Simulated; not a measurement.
# Al2H8Ag2, r2SCAN: a self-consistent calculation at fixed positions

Program: an electronic-structure code (development build), plane waves with its own PAW datasets. The cell is a known structure type with other elements put in, at an estimated volume. It was generated, and needn't be a real material.

## Input

Lengths are in Å, energies in eV and positions fractional. Keys for the starting density, mixing and convergence are left out.

```yaml
crystal:
  lattice:
    - [0.0, 5.025708, 0.0]
    - [5.025708, 0.0, 0.0]
    - [2.512854, 2.512854, -5.574608]
  atoms:
    - { symbol: Al, position: [0.875, 0.625, 0.75] }
    - { symbol: Al, position: [0.125, 0.375, 0.25] }
    - { symbol: H, position: [0.6526, 0.3104, 0.9116] }
    - { symbol: H, position: [0.8104, 0.4358, 0.4116] }
    - { symbol: H, position: [0.9358, 0.778, 0.9116] }
    - { symbol: H, position: [0.278, 0.1526, 0.4116] }
    - { symbol: H, position: [0.3474, 0.6896, 0.0884] }
    - { symbol: H, position: [0.1896, 0.5642, 0.5884] }
    - { symbol: H, position: [0.0642, 0.222, 0.0884] }
    - { symbol: H, position: [0.722, 0.8474, 0.5884] }
    - { symbol: Ag, position: [0.375, 0.125, 0.75] }
    - { symbol: Ag, position: [0.625, 0.875, 0.25] }
kpoints:
  mp_grid: { grid: [4, 4, 3], shift: [0.5, 0.5, 0.5] }
magnetization:
  spin_polarized: false
scf:
  occupations: { method: methfessel_paxton, width: 0.1204 }
  lower_state_search: "off"
hamiltonian:
  pseudopotentials: { kind: paw }
  xc: r2scan
basis:
  ecutwfc: 500
```

## Result

- Free energy: -16413.6016 eV per cell, -1367.8001 eV per atom (its zero depends on the PAW datasets)
- Energy extrapolated to zero smearing: -16413.6016 eV per cell
- Valence electrons: 52
- k-points at the start of the run: 24
- Spin: not polarised

Electrons near each atom are the smooth valence density's integral over a sphere (radii in Å: Al 1.40, H 0.66, Ag 1.40). The spheres may overlap, only waves up to 11 Å⁻¹ are summed, and the values aren't ionic charges.

| Atom | Electrons |
|---|---|
| Al 1 | 2.39 |
| Al 2 | 2.39 |
| H 3 | 0.69 |
| H 4 | 0.69 |
| H 5 | 0.69 |
| H 6 | 0.69 |
| H 7 | 0.69 |
| H 8 | 0.69 |
| H 9 | 0.69 |
| H 10 | 0.69 |
| Ag 11 | 17.75 |
| Ag 12 | 17.75 |

Long-wave Fourier components of the smooth valence density, as its integral over the cell times exp(-iG·r), in electrons:

| h k l | d, Å | Re | Im |
|---|---|---|---|
| 0 1 0 | 4.582 | 19.2 | 0.00 |
| 0 1 1 | 4.582 | 19.2 | 0.00 |
| 1 0 0 | 4.582 | -19.2 | 0.00 |
| 1 0 1 | 4.582 | 19.2 | 0.00 |
| 1 1 0 | 2.997 | -26.4 | 0.00 |
| 1 1 2 | 2.997 | 26.4 | 0.00 |
| 1 -1 1 | 2.997 | 26.4 | 0.00 |
| 1 -1 -1 | 2.997 | -26.4 | 0.00 |
| 0 1 2 | 2.988 | -16.0 | 0.00 |
| 0 1 -1 | 2.988 | -16.0 | 0.00 |
| 1 0 2 | 2.988 | 16.0 | 0.00 |
| 1 0 -1 | 2.988 | -16.0 | 0.00 |
| 0 0 2 | 2.787 | -22.3 | 0.00 |
| 0 2 1 | 2.513 | 19.3 | 0.00 |

This state isn't known to be the ground state.
